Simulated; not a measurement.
# Sc5Se8Tl, r2SCAN: a self-consistent calculation at fixed positions

Program: an electronic-structure code (development build), plane waves with its own PAW datasets. The cell is a known structure type with other elements put in, then strained and with its atoms displaced. It was generated, and needn't be a real material.

## Input

Lengths are in Å, energies in eV and positions fractional. Keys for the starting density, mixing and convergence are left out.

```yaml
crystal:
  lattice:
    - [-0.000559, 3.783746, 0.001317]
    - [9.913867, -1.893336, 0.000645]
    - [2.34671, -0.003591, -9.324358]
  atoms:
    - { symbol: Sc, position: [0.165541, 0.315544, 0.493274] }
    - { symbol: Sc, position: [0.852236, 0.694331, 0.494978] }
    - { symbol: Sc, position: [0.786536, 0.592044, 0.845426] }
    - { symbol: Sc, position: [0.161591, 0.422525, 0.182362] }
    - { symbol: Se, position: [0.719128, 0.312094, 0.026592] }
    - { symbol: Se, position: [0.318191, 0.659363, 0.980081] }
    - { symbol: Se, position: [0.952309, 0.86469, 0.659463] }
    - { symbol: Se, position: [0.004708, 0.160229, 0.337388] }
    - { symbol: Sc, position: [0.494042, 0.991177, 0.537433] }
    - { symbol: Se, position: [0.259816, 0.528527, 0.672324] }
    - { symbol: Se, position: [0.734134, 0.478407, 0.326444] }
    - { symbol: Se, position: [0.5936, 0.177146, 0.686942] }
    - { symbol: Se, position: [0.389922, 0.846099, 0.299345] }
    - { symbol: Tl, position: [0.964248, 0.946303, 0.030477] }
kpoints:
  mp_grid: { grid: [5, 2, 2], shift: [0.0, 0.0, 0.0] }
magnetization:
  spin_polarized: false
scf:
  occupations: { method: fermi_dirac }
  lower_state_search: "off"
hamiltonian:
  pseudopotentials: { kind: paw }
  xc: r2scan
basis:
  ecutwfc: 500
```

## Result

- Free energy: -66008.5089 eV per cell, -4714.8935 eV per atom (its zero depends on the PAW datasets)
- Energy extrapolated to zero smearing: -66008.5038 eV per cell
- Valence electrons: 196
- k-points at the start of the run: 12
- Spin: not polarised

Electrons near each atom are the smooth valence density's integral over a sphere (radii in Å: Sc 1.40, Se 1.40, Tl 1.40). The spheres may overlap, only waves up to 11 Å⁻¹ are summed, and the values aren't ionic charges.

| Atom | Electrons |
|---|---|
| Sc 1 | 9.59 |
| Sc 2 | 9.39 |
| Sc 3 | 9.63 |
| Sc 4 | 9.79 |
| Se 5 | 15.01 |
| Se 6 | 15.28 |
| Se 7 | 15.41 |
| Se 8 | 15.22 |
| Sc 9 | 9.70 |
| Se 10 | 15.17 |
| Se 11 | 15.35 |
| Se 12 | 15.08 |
| Se 13 | 15.03 |
| Tl 14 | 11.11 |

Long-wave Fourier components of the smooth valence density, as its integral over the cell times exp(-iG·r), in electrons:

| h k l | d, Å | Re | Im |
|---|---|---|---|
| 0 1 0 | 9.614 | -14.1 | 2.23 |
| 0 0 1 | 9.325 | -19.2 | -2.86 |
| 0 1 1 | 7.697 | -26.6 | 5.79 |
| 0 1 -1 | 6.002 | -2.45 | 3.22 |
| 0 2 0 | 4.807 | 1.47 | 6.25 |
| 0 2 1 | 4.773 | 21.4 | 0.51 |
| 0 1 2 | 4.666 | -2.00 | -6.33 |
| 0 0 2 | 4.662 | 2.65 | -7.82 |
| 0 2 -1 | 3.902 | -25.9 | -0.52 |
| 0 2 2 | 3.849 | 3.29 | -5.74 |
| 0 1 -2 | 3.843 | 6.26 | 12.4 |
| 1 -1 0 | 3.713 | -12.8 | 3.92 |
| 1 0 0 | 3.712 | 9.35 | 5.03 |
| 1 -1 -1 | 3.507 | -19.7 | -1.98 |

This state isn't known to be the ground state.
